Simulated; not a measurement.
# Zn2B8Os6, r2SCAN: a self-consistent calculation at fixed positions

Program: an electronic-structure code (development build), plane waves with its own PAW datasets. The cell is a known structure type with other elements put in, at an estimated volume. It was generated, and needn't be a real material.

## Input

Lengths are in Å, energies in eV and positions fractional. Keys for the starting density, mixing and convergence are left out.

```yaml
crystal:
  lattice:
    - [2.901699, 0.0, 0.0]
    - [1.45085, -5.906902, 0.0]
    - [0.0, 0.0, -9.720812]
  atoms:
    - { symbol: Zn, position: [0.5, 0.0, 0.0] }
    - { symbol: Zn, position: [0.5, 0.0, 0.5] }
    - { symbol: B, position: [0.156, 0.688, 0.891] }
    - { symbol: B, position: [0.844, 0.312, 0.391] }
    - { symbol: B, position: [0.844, 0.312, 0.109] }
    - { symbol: B, position: [0.156, 0.688, 0.609] }
    - { symbol: B, position: [0.377, 0.246, 0.75] }
    - { symbol: B, position: [0.623, 0.754, 0.25] }
    - { symbol: Os, position: [0.0149, 0.9702, 0.75] }
    - { symbol: Os, position: [0.9851, 0.0298, 0.25] }
    - { symbol: B, position: [0.655, 0.69, 0.75] }
    - { symbol: B, position: [0.345, 0.31, 0.25] }
    - { symbol: Os, position: [0.2002, 0.5996, 0.3927] }
    - { symbol: Os, position: [0.7998, 0.4004, 0.8927] }
    - { symbol: Os, position: [0.7998, 0.4004, 0.6073] }
    - { symbol: Os, position: [0.2002, 0.5996, 0.1073] }
kpoints:
  mp_grid: { grid: [6, 3, 2], shift: [0.5, 0.0, 0.5] }
magnetization:
  spin_polarized: false
scf:
  occupations: { method: methfessel_paxton, width: 0.2623 }
  lower_state_search: "off"
hamiltonian:
  pseudopotentials: { kind: paw }
  xc: r2scan
basis:
  ecutwfc: 500
```

## Result

- Free energy: -76290.7370 eV per cell, -4768.1711 eV per atom (its zero depends on the PAW datasets)
- Energy extrapolated to zero smearing: -76290.7298 eV per cell
- Valence electrons: 144
- k-points at the start of the run: 9
- Spin: not polarised

Electrons near each atom are the smooth valence density's integral over a sphere (radii in Å: Zn 1.40, B 1.15, Os 1.40). The spheres may overlap, only waves up to 11 Å⁻¹ are summed, and the values aren't ionic charges.

| Atom | Electrons |
|---|---|
| Zn 1 | 11.26 |
| Zn 2 | 11.26 |
| B 3 | 3.19 |
| B 4 | 3.19 |
| B 5 | 3.19 |
| B 6 | 3.19 |
| B 7 | 3.36 |
| B 8 | 3.36 |
| Os 9 | 15.43 |
| Os 10 | 15.43 |
| B 11 | 3.31 |
| B 12 | 3.31 |
| Os 13 | 15.37 |
| Os 14 | 15.37 |
| Os 15 | 15.37 |
| Os 16 | 15.37 |

Long-wave Fourier components of the smooth valence density, as its integral over the cell times exp(-iG·r), in electrons:

| h k l | d, Å | Re | Im |
|---|---|---|---|
| 0 1 0 | 5.907 | -1.29 | 0.00 |
| 0 1 1 | 5.048 | 9.07 | 0.00 |
| 0 1 -1 | 5.048 | -9.07 | 0.00 |
| 0 0 2 | 4.860 | -0.83 | 0.00 |
| 0 1 2 | 3.753 | -10.1 | 0.00 |
| 0 1 -2 | 3.753 | -10.1 | 0.00 |
| 0 2 0 | 2.954 | 36.4 | 0.00 |
| 0 1 3 | 2.841 | 17.0 | 0.00 |
| 0 1 -3 | 2.841 | -17.0 | 0.00 |
| 0 2 1 | 2.826 | -22.6 | 0.00 |
| 0 2 -1 | 2.826 | 22.6 | 0.00 |
| 1 0 0 | 2.818 | 10.8 | 0.00 |
| 1 1 0 | 2.818 | 10.8 | 0.00 |
| 1 0 1 | 2.707 | -15.6 | 0.00 |

This state isn't known to be the ground state.
